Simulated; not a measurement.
# Rb2Eu2Ag2Se6, a composed functional: a self-consistent calculation at fixed positions

Program: an electronic-structure code (development build), plane waves with its own PAW datasets. The cell is disordered. It was generated, and needn't be a real material.

## Input

Lengths are in Å, energies in eV and positions fractional. Keys for the starting density, mixing and convergence are left out.

```yaml
crystal:
  lattice:
    - [7.502654, 1.076939, 0.261363]
    - [-0.097838, 8.058501, 0.294051]
    - [1.540199, 1.299266, 6.85744]
  atoms:
    - { symbol: Rb, position: [0.851298, 0.08205, 0.329488] }
    - { symbol: Rb, position: [0.914181, 0.735858, 0.797581] }
    - { symbol: Eu, position: [0.557554, 0.401768, 0.878822] }
    - { symbol: Eu, position: [0.340203, 0.235387, 0.544683] }
    - { symbol: Ag, position: [0.342489, 0.047282, 0.154483] }
    - { symbol: Ag, position: [0.559736, 0.738569, 0.490841] }
    - { symbol: Se, position: [0.115827, 0.403635, 0.066452] }
    - { symbol: Se, position: [0.930313, 0.407681, 0.520986] }
    - { symbol: Se, position: [0.003584, 0.690772, 0.242261] }
    - { symbol: Se, position: [0.717213, 0.494202, 0.23355] }
    - { symbol: Se, position: [0.936064, 0.147195, 0.832876] }
    - { symbol: Se, position: [0.361386, 0.604551, 0.242894] }
kpoints:
  mp_grid: { grid: [3, 3, 3], shift: [0.0, 0.5, 0.5] }
magnetization:
  spin_polarized: false
scf:
  occupations: { method: fermi_dirac, width: 0.0281 }
hamiltonian:
  pseudopotentials: { kind: paw }
  xc: { exchange: r2scan, correlation: pbe }
basis:
  ecutwfc: 500
```

## Result

- Free energy: -72174.5089 eV per cell, -6014.5424 eV per atom (its zero depends on the PAW datasets)
- Energy extrapolated to zero smearing: -72174.4863 eV per cell
- Valence electrons: 186
- k-points at the start of the run: 14
- Spin: not polarised

Electrons near each atom are the smooth valence density's integral over a sphere (radii in Å: Rb 1.40, Eu 1.40, Ag 1.40, Se 1.40). The spheres may overlap, only waves up to 11 Å⁻¹ are summed, and the values aren't ionic charges.

| Atom | Electrons |
|---|---|
| Rb 1 | 7.48 |
| Rb 2 | 7.47 |
| Eu 3 | 14.57 |
| Eu 4 | 14.57 |
| Ag 5 | 17.84 |
| Ag 6 | 17.87 |
| Se 7 | 14.81 |
| Se 8 | 14.91 |
| Se 9 | 14.91 |
| Se 10 | 14.94 |
| Se 11 | 14.93 |
| Se 12 | 14.87 |

Long-wave Fourier components of the smooth valence density, as its integral over the cell times exp(-iG·r), in electrons:

| h k l | d, Å | Re | Im |
|---|---|---|---|
| 0 1 0 | 7.854 | -37.5 | -13.6 |
| 1 0 0 | 7.276 | 3.73 | -0.45 |
| 0 0 1 | 6.756 | -3.11 | -35.9 |
| 1 0 1 | 5.722 | -5.30 | -5.45 |
| 0 1 1 | 5.673 | 26.6 | 1.81 |
| 1 1 0 | 5.557 | -11.3 | -23.5 |
| 1 1 1 | 5.199 | 10.5 | 26.1 |
| 1 -1 0 | 5.142 | 8.13 | -2.95 |
| 0 1 -1 | 4.705 | -23.2 | -26.9 |
| 1 0 -1 | 4.426 | 26.2 | -17.6 |
| 1 -1 1 | 4.206 | -11.5 | 4.80 |
| 1 -1 -1 | 3.986 | 8.99 | -27.7 |
| 0 2 0 | 3.927 | -0.24 | -15.6 |
| 1 1 -1 | 3.737 | 17.9 | 4.62 |

This state isn't known to be the ground state.
